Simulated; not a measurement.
# Cu2C2O6, BLYP: a self-consistent calculation at fixed positions

Program: an electronic-structure code (development build), plane waves with its own PAW datasets. The cell is strained, with displaced atoms. It was generated, and needn't be a real material.

## Input

Lengths are in Å, energies in eV and positions fractional. Keys for the starting density, mixing and convergence are left out.

```yaml
crystal:
  lattice:
    - [4.880259, -0.012458, 0.000437]
    - [-2.450918, 4.159184, -0.004566]
    - [0.007663, -2.774033, 5.217485]
  atoms:
    - { symbol: Cu, position: [0.990565, 0.983576, 0.003509] }
    - { symbol: Cu, position: [0.491828, 0.997159, 0.498703] }
    - { symbol: C, position: [0.251279, 0.508334, 0.754289] }
    - { symbol: C, position: [0.76738, 0.500176, 0.244616] }
    - { symbol: O, position: [0.521501, 0.487477, 0.743931] }
    - { symbol: O, position: [0.252968, 0.761891, 0.743631] }
    - { symbol: O, position: [0.974104, 0.218605, 0.743262] }
    - { symbol: O, position: [0.476228, 0.49894, 0.25564] }
    - { symbol: O, position: [0.733827, 0.215481, 0.244884] }
    - { symbol: O, position: [0.032835, 0.770925, 0.247874] }
kpoints:
  mp_grid: { grid: [5, 5, 4], shift: [0.0, 0.0, 0.5] }
magnetization:
  spin_polarized: false
scf:
  occupations: { method: cold, width: 0.0125 }
  lower_state_search: "off"
hamiltonian:
  pseudopotentials: { kind: paw }
  xc: blyp
basis:
  ecutwfc: 420
```

## Result

- Free energy: -17182.4809 eV per cell, -1718.2481 eV per atom (its zero depends on the PAW datasets)
- Energy extrapolated to zero smearing: -17182.4809 eV per cell
- Valence electrons: 82
- k-points at the start of the run: 50
- Spin: not polarised

Electrons near each atom are the smooth valence density's integral over a sphere (radii in Å: Cu 1.40, C 1.06, O 0.95). The spheres may overlap, only waves up to 11 Å⁻¹ are summed, and the values aren't ionic charges.

| Atom | Electrons |
|---|---|
| Cu 1 | 18.17 |
| Cu 2 | 18.27 |
| C 3 | 5.60 |
| C 4 | 5.46 |
| O 5 | 5.79 |
| O 6 | 5.96 |
| O 7 | 5.82 |
| O 8 | 5.72 |
| O 9 | 5.88 |
| O 10 | 5.92 |

Long-wave Fourier components of the smooth valence density, as its integral over the cell times exp(-iG·r), in electrons:

| h k l | d, Å | Re | Im |
|---|---|---|---|
| 0 0 1 | 5.215 | -0.42 | -0.50 |
| 1 -1 0 | 4.071 | -0.68 | -1.25 |
| 1 0 0 | 4.054 | -0.45 | -0.20 |
| 0 1 -1 | 4.016 | -0.14 | 2.14 |
| 1 -1 1 | 3.714 | 18.8 | -0.03 |
| 1 0 -1 | 3.700 | 19.9 | 2.09 |
| 0 1 0 | 3.665 | 19.5 | 1.72 |
| 1 -1 -1 | 2.866 | 38.0 | -0.68 |
| 1 0 1 | 2.860 | 37.9 | 1.81 |
| 0 1 -2 | 2.850 | 37.8 | 2.33 |
| 0 0 2 | 2.607 | -0.33 | -1.45 |
| 1 -1 2 | 2.514 | 0.50 | -1.24 |
| 1 0 -2 | 2.510 | 0.01 | 1.56 |
| 0 1 1 | 2.496 | 0.32 | 0.38 |

This state isn't known to be the ground state.
